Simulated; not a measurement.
# F6Cs2MnK, LDA with spin-orbit coupling: a self-consistent calculation at fixed positions

Program: an electronic-structure code (development build), plane waves with its own PAW datasets. The cell is strained, with displaced atoms. It was generated, and needn't be a real material.

## Input

Lengths are in Å, energies in eV and positions fractional. Keys for the starting density, mixing and convergence are left out.

```yaml
crystal:
  lattice:
    - [0.007728, 6.135817, 0.012692]
    - [6.114828, 0.007728, -0.008088]
    - [3.067206, 3.062469, -4.500471]
  atoms:
    - { symbol: F, position: [0.192752, 0.162573, 0.612253] }
    - { symbol: F, position: [0.743642, 0.779091, 0.449017] }
    - { symbol: F, position: [0.206765, 0.208314, 0.025761] }
    - { symbol: F, position: [0.236802, 0.789156, 0.001759] }
    - { symbol: F, position: [0.807999, 0.829059, 0.972774] }
    - { symbol: F, position: [0.784117, 0.171943, 0.006856] }
    - { symbol: Cs, position: [0.304431, 0.750664, 0.467963] }
    - { symbol: Cs, position: [0.78454, 0.280255, 0.489298] }
    - { symbol: Mn, position: [0.972421, 0.000239, 0.020057] }
    - { symbol: K, position: [0.493176, 0.483785, 0.009198] }
kpoints:
  mp_grid: { grid: [4, 4, 4], shift: [0.5, 0.0, 0.5] }
magnetization:
  noncollinear: true
  spin_orbit: true
scf:
  occupations: { method: fermi_dirac }
hamiltonian:
  pseudopotentials: { kind: paw_fr }
  xc: lda
basis:
  ecutwfc: 420
```

## Result

- Free energy: -21125.6362 eV per cell, -2112.5636 eV per atom (its zero depends on the PAW datasets)
- Energy extrapolated to zero smearing: -21125.4538 eV per cell
- Valence electrons: 84
- k-points at the start of the run: 32
- Spin: spinor wavefunctions, with every site's spin moment under 0.01 μB

Electrons near each atom are the smooth valence density's integral over a sphere (radii in Å: F 0.96, Cs 1.40, Mn 1.40, K 1.40). The spheres may overlap, only waves up to 11 Å⁻¹ are summed, and the values aren't ionic charges.

| Atom | Electrons |
|---|---|
| F 1 | 6.70 |
| F 2 | 6.70 |
| F 3 | 6.69 |
| F 4 | 6.67 |
| F 5 | 6.80 |
| F 6 | 6.92 |
| Cs 7 | 6.70 |
| Cs 8 | 6.69 |
| Mn 9 | 17.38 |
| K 10 | 7.92 |

Long-wave Fourier components of the smooth valence density, as its integral over the cell times exp(-iG·r), in electrons:

| h k l | d, Å | Re | Im |
|---|---|---|---|
| 1 0 0 | 5.080 | 12.9 | 2.00 |
| 0 1 1 | 5.065 | 16.6 | -1.70 |
| 1 0 1 | 5.061 | 14.2 | 0.29 |
| 0 1 0 | 5.053 | 18.7 | 0.32 |
| 0 0 1 | 4.503 | 22.7 | -1.51 |
| 1 1 1 | 4.337 | 22.7 | 8.02 |
| 1 -1 0 | 4.326 | 22.7 | 6.67 |
| 1 -1 -1 | 3.127 | 12.2 | 1.23 |
| 1 1 0 | 3.125 | 14.9 | -1.46 |
| 1 1 2 | 3.122 | 12.8 | 0.27 |
| 1 -1 1 | 3.112 | 15.2 | 3.93 |
| 2 0 1 | 3.068 | 11.4 | 4.62 |
| 0 2 1 | 3.057 | 14.9 | 1.25 |
| 1 0 -1 | 2.701 | 5.38 | -0.61 |

A later search on this cell and these settings reached a state 65 meV per atom lower, so the state above isn't the ground state.
